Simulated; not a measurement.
# ONH, BLYP: a self-consistent calculation at fixed positions

Program: an electronic-structure code (development build), plane waves with its own PAW datasets. The system is an isolated atom, molecule or cluster in a periodic box.

## Input

Lengths are in Å, energies in eV and positions fractional. Keys for the starting density, mixing and convergence are left out.

```yaml
crystal:
  lattice:
    - [8.559771, 0.0, 0.0]
    - [0.0, 8.918517, 0.0]
    - [0.0, 0.0, 8.953708]
  atoms:
    - { symbol: O, position: [0.548195661, 0.433630573, 0.431926265] }
    - { symbol: "N", position: [0.451804339, 0.519414684, 0.464880033] }
    - { symbol: H, position: [0.452533041, 0.566369427, 0.568073735] }
kpoints:
  mp_grid: { grid: [1, 1, 1], shift: [0.0, 0.0, 0.0] }
magnetization:
  spin_polarized: false
scf:
  occupations: { method: fixed }
  lower_state_search: "off"
hamiltonian:
  pseudopotentials: { kind: paw }
  xc: blyp
basis:
  ecutwfc: 420
```

## Result

- Free energy: -966.9921 eV per cell, -322.3307 eV per atom (its zero depends on the PAW datasets)
- Valence electrons: 12
- k-points at the start of the run: 1
- Spin: not polarised

Electrons near each atom are the smooth valence density's integral over a sphere (radii in Å: O 0.95, N 1.02, H 0.66). The spheres may overlap, only waves up to 11 Å⁻¹ are summed, and the values aren't ionic charges.

| Atom | Electrons |
|---|---|
| O 1 | 6.03 |
| N 2 | 5.81 |
| H 3 | 0.99 |

Long-wave Fourier components of the smooth valence density, as its integral over the cell times exp(-iG·r), in electrons:

| h k l | d, Å | Re | Im |
|---|---|---|---|
| 0 0 1 | 8.954 | -10.7 | -3.21 |
| 0 1 0 | 8.918 | -10.8 | -1.46 |
| 1 0 0 | 8.560 | -10.8 | 0.05 |
| 0 1 1 | 6.319 | 8.74 | 4.12 |
| 0 1 -1 | 6.319 | 10.6 | -1.64 |
| 1 0 1 | 6.187 | 10.1 | 2.92 |
| 1 0 -1 | 6.187 | 9.25 | -2.87 |
| 1 1 0 | 6.176 | 10.8 | 1.41 |
| 1 -1 0 | 6.176 | 8.78 | -1.28 |
| 1 1 1 | 5.084 | -9.11 | -4.15 |
| 1 1 -1 | 5.084 | -10.2 | 1.64 |
| 1 -1 1 | 5.084 | -9.08 | -1.27 |
| 1 -1 -1 | 5.084 | -6.65 | 3.32 |
| 0 0 2 | 4.477 | 7.48 | 5.20 |

This state isn't known to be the ground state.
